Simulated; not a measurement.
# Cd2Pd2Sn3Sb3, r2SCAN: a self-consistent calculation at fixed positions

Program: an electronic-structure code (development build), plane waves with its own PAW datasets. The cell is a stack of two films. It was generated, and needn't be a real material.

## Input

Lengths are in Å, energies in eV and positions fractional. Keys for the starting density, mixing and convergence are left out.

```yaml
crystal:
  lattice:
    - [3.232313, 0.010108, -0.004822]
    - [0.013287, 4.371884, -0.006668]
    - [-0.02067, -0.021743, 14.254466]
  atoms:
    - { symbol: Cd, position: [0.302038, 0.729128, 0.047351] }
    - { symbol: Cd, position: [0.30032, 0.751126, 0.221468] }
    - { symbol: Pd, position: [0.813394, 0.245785, 0.136859] }
    - { symbol: Pd, position: [0.787791, 0.22096, 0.301206] }
    - { symbol: Sn, position: [0.553688, 0.550862, 0.459597] }
    - { symbol: Sn, position: [0.541919, 0.082587, 0.671989] }
    - { symbol: Sn, position: [0.563211, 0.568696, 0.884248] }
    - { symbol: Sb, position: [0.079575, 0.07853, 0.453605] }
    - { symbol: Sb, position: [0.110926, 0.574538, 0.670084] }
    - { symbol: Sb, position: [0.060385, 0.05049, 0.89198] }
kpoints:
  mp_grid: { grid: [6, 4, 2], shift: [0.5, 0.0, 0.5] }
magnetization:
  spin_polarized: false
scf:
  occupations: { method: fermi_dirac, width: 0.0111 }
  lower_state_search: "off"
hamiltonian:
  pseudopotentials: { kind: paw }
  xc: r2scan
basis:
  ecutwfc: 500
```

## Result

- Free energy: -68113.3891 eV per cell, -6811.3389 eV per atom (its zero depends on the PAW datasets)
- Energy extrapolated to zero smearing: -68113.3880 eV per cell
- Valence electrons: 163
- k-points at the start of the run: 24
- Spin: not polarised

Electrons near each atom are the smooth valence density's integral over a sphere (radii in Å: Cd 1.40, Pd 1.40, Sn 1.40, Sb 1.40). The spheres may overlap, only waves up to 11 Å⁻¹ are summed, and the values aren't ionic charges.

| Atom | Electrons |
|---|---|
| Cd 1 | 19.01 |
| Cd 2 | 18.84 |
| Pd 3 | 17.34 |
| Pd 4 | 17.57 |
| Sn 5 | 12.54 |
| Sn 6 | 12.52 |
| Sn 7 | 12.62 |
| Sb 8 | 13.50 |
| Sb 9 | 13.40 |
| Sb 10 | 13.42 |

Long-wave Fourier components of the smooth valence density, as its integral over the cell times exp(-iG·r), in electrons:

| h k l | d, Å | Re | Im |
|---|---|---|---|
| 0 0 1 | 14.254 | 9.13 | -19.8 |
| 0 0 2 | 7.127 | -5.51 | -6.02 |
| 0 0 3 | 4.752 | -2.86 | 2.93 |
| 0 1 0 | 4.372 | 1.25 | 2.28 |
| 0 1 -1 | 4.183 | 4.37 | 18.6 |
| 0 1 1 | 4.176 | -5.72 | 12.5 |
| 0 1 -2 | 3.732 | -11.5 | 4.56 |
| 0 1 2 | 3.722 | 6.20 | 14.0 |
| 0 0 4 | 3.564 | -9.29 | 28.4 |
| 1 0 0 | 3.232 | -1.45 | -8.99 |
| 0 1 -3 | 3.222 | 3.53 | -1.19 |
| 0 1 3 | 3.212 | -2.36 | 5.35 |
| 1 0 -1 | 3.154 | -7.16 | -6.39 |
| 1 0 1 | 3.150 | 3.82 | -10.1 |

This state isn't known to be the ground state.
